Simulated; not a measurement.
# KPbTm2S4, a composed functional: a self-consistent calculation at fixed positions

Program: an electronic-structure code (development build), plane waves with its own PAW datasets. The cell is a crystal's, with a point defect. It was generated, and needn't be a real material.

## Input

Lengths are in Å, energies in eV and positions fractional. Keys for the starting density, mixing and convergence are left out.

```yaml
crystal:
  lattice:
    - [5.891216, 3.353425, 0.027638]
    - [-1.949091, 3.328056, 0.024448]
    - [1.966659, 1.171185, 7.106947]
  atoms:
    - { symbol: K, position: [0.006069, 0.020919, 0.992107] }
    - { symbol: Pb, position: [0.493825, 0.496631, 0.003564] }
    - { symbol: Tm, position: [0.01361, 0.512533, 0.504839] }
    - { symbol: Tm, position: [0.501779, 0.99441, 0.484567] }
    - { symbol: S, position: [0.259375, 0.508067, 0.703119] }
    - { symbol: S, position: [0.763412, 0.994966, 0.691248] }
    - { symbol: S, position: [0.234748, 0.004198, 0.299384] }
    - { symbol: S, position: [0.730575, 0.51365, 0.306723] }
kpoints:
  mp_grid: { grid: [3, 5, 3], shift: [0.5, 0.0, 0.5] }
magnetization:
  spin_polarized: false
scf:
  occupations: { method: gaussian, width: 0.2427 }
  lower_state_search: standard
hamiltonian:
  pseudopotentials: { kind: paw }
  xc: { exchange: r2scan, correlation: pbe }
basis:
  ecutwfc: 500
```

## Result

- Free energy: -42938.7628 eV per cell, -5367.3453 eV per atom (its zero depends on the PAW datasets)
- Energy extrapolated to zero smearing: -42938.4681 eV per cell
- Valence electrons: 93
- k-points at the start of the run: 23
- Spin: not polarised

Electrons near each atom are the smooth valence density's integral over a sphere (radii in Å: K 1.40, Pb 1.40, Tm 1.40, S 1.32). The spheres may overlap, only waves up to 11 Å⁻¹ are summed, and the values aren't ionic charges.

| Atom | Electrons |
|---|---|
| K 1 | 7.89 |
| Pb 2 | 11.76 |
| Tm 3 | 20.97 |
| Tm 4 | 20.97 |
| S 5 | 5.51 |
| S 6 | 5.47 |
| S 7 | 5.53 |
| S 8 | 5.52 |

Long-wave Fourier components of the smooth valence density, as its integral over the cell times exp(-iG·r), in electrons:

| h k l | d, Å | Re | Im |
|---|---|---|---|
| 0 0 1 | 7.097 | -29.0 | -1.25 |
| 1 0 0 | 6.443 | -4.19 | -2.28 |
| 1 0 1 | 5.739 | -3.72 | 3.64 |
| 1 0 -1 | 4.170 | -3.42 | -2.77 |
| 0 1 0 | 3.856 | -3.10 | 1.59 |
| 1 0 2 | 3.619 | -2.71 | -4.93 |
| 0 0 2 | 3.549 | 37.4 | 2.47 |
| 0 1 1 | 3.407 | -2.86 | -4.82 |
| 0 1 -1 | 3.370 | -2.78 | -1.16 |
| 2 0 1 | 3.351 | -17.2 | 2.48 |
| 1 -1 0 | 3.332 | -18.1 | 1.62 |
| 1 1 0 | 3.286 | -18.5 | 1.86 |
| 2 0 0 | 3.222 | 33.9 | -3.41 |
| 1 -1 1 | 3.206 | 34.1 | 0.34 |

This state isn't known to be the ground state.
